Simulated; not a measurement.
# O6Cr2, B3LYP5: a self-consistent calculation at fixed positions

Program: an electronic-structure code (development build), plane waves with its own PAW datasets. The cell is strained, with displaced atoms. It was generated, and needn't be a real material.

## Input

Lengths are in Å, energies in eV and positions fractional. Keys for the starting density, mixing and convergence are left out.

```yaml
crystal:
  lattice:
    - [2.52116905, 4.3691147, 0.02218716]
    - [2.30622251, -4.24881798, -0.02145845]
    - [-0.00087387, -0.0292926, -5.80934106]
  atoms:
    - { symbol: O, position: [0.14080224, 0.45358831, 0.75379391] }
    - { symbol: O, position: [0.46074627, 0.1427818, 0.25093322] }
    - { symbol: Cr, position: [0.891733, 0.09639068, 0.74969337] }
    - { symbol: Cr, position: [0.09589548, 0.90376998, 0.25010959] }
    - { symbol: O, position: [0.88269697, 0.88553592, 0.99970108] }
    - { symbol: O, position: [0.88818215, 0.88232374, 0.50605164] }
    - { symbol: O, position: [0.6563055, 0.2069773, 0.7539365] }
    - { symbol: O, position: [0.20542415, 0.66241478, 0.2466484] }
kpoints:
  mp_grid: { grid: [3, 3, 2], shift: [0, 0, 0] }
magnetization:
  spin_polarized: false
scf:
  occupations: { method: fermi_dirac }
hamiltonian:
  pseudopotentials: { kind: paw }
  xc: b3lyp5
basis:
  ecutwfc: 420
```

## Result

The hybrid ran on the mesh above. Its free energy and density were then corrected to a 4×5×3 mesh, by adding the change that a BLYP run showed between the two meshes.

- Free energy: -10166.2071 eV per cell, -1270.7759 eV per atom (its zero depends on the PAW datasets)
- Valence electrons: 64
- k-points at the start of the run: 10
- Spin: not polarised

Electrons near each atom are the smooth valence density's integral over a sphere (radii in Å: O 0.95, Cr 1.40). The spheres may overlap, only waves up to 11 Å⁻¹ are summed, and the values aren't ionic charges.

| Atom | Electrons |
|---|---|
| O 1 | 5.79 |
| O 2 | 5.68 |
| Cr 3 | 17.07 |
| Cr 4 | 16.55 |
| O 5 | 5.76 |
| O 6 | 5.75 |
| O 7 | 5.75 |
| O 8 | 5.75 |

Long-wave Fourier components of the smooth valence density, as its integral over the cell times exp(-iG·r), in electrons:

| h k l | d, Å | Re | Im |
|---|---|---|---|
| 0 0 1 | 5.809 | 0.33 | 0.24 |
| 1 -1 0 | 4.305 | 3.32 | -0.02 |
| 1 0 0 | 4.300 | 22.1 | 1.66 |
| 0 1 0 | 4.121 | 22.3 | 0.81 |
| 1 -1 -1 | 3.475 | 24.5 | 0.73 |
| 1 0 -1 | 3.464 | 17.9 | -3.39 |
| 1 0 1 | 3.448 | -18.0 | 3.47 |
| 1 -1 1 | 3.442 | -24.9 | 0.02 |
| 0 1 1 | 3.369 | 17.1 | -3.71 |
| 0 1 -1 | 3.353 | -17.3 | 3.50 |
| 0 0 2 | 2.905 | -26.3 | -0.06 |
| 2 -1 0 | 2.522 | 6.21 | 13.3 |
| 1 -1 -2 | 2.419 | 12.8 | 0.25 |
| 1 -2 0 | 2.414 | 5.97 | -13.3 |

This state isn't known to be the ground state.
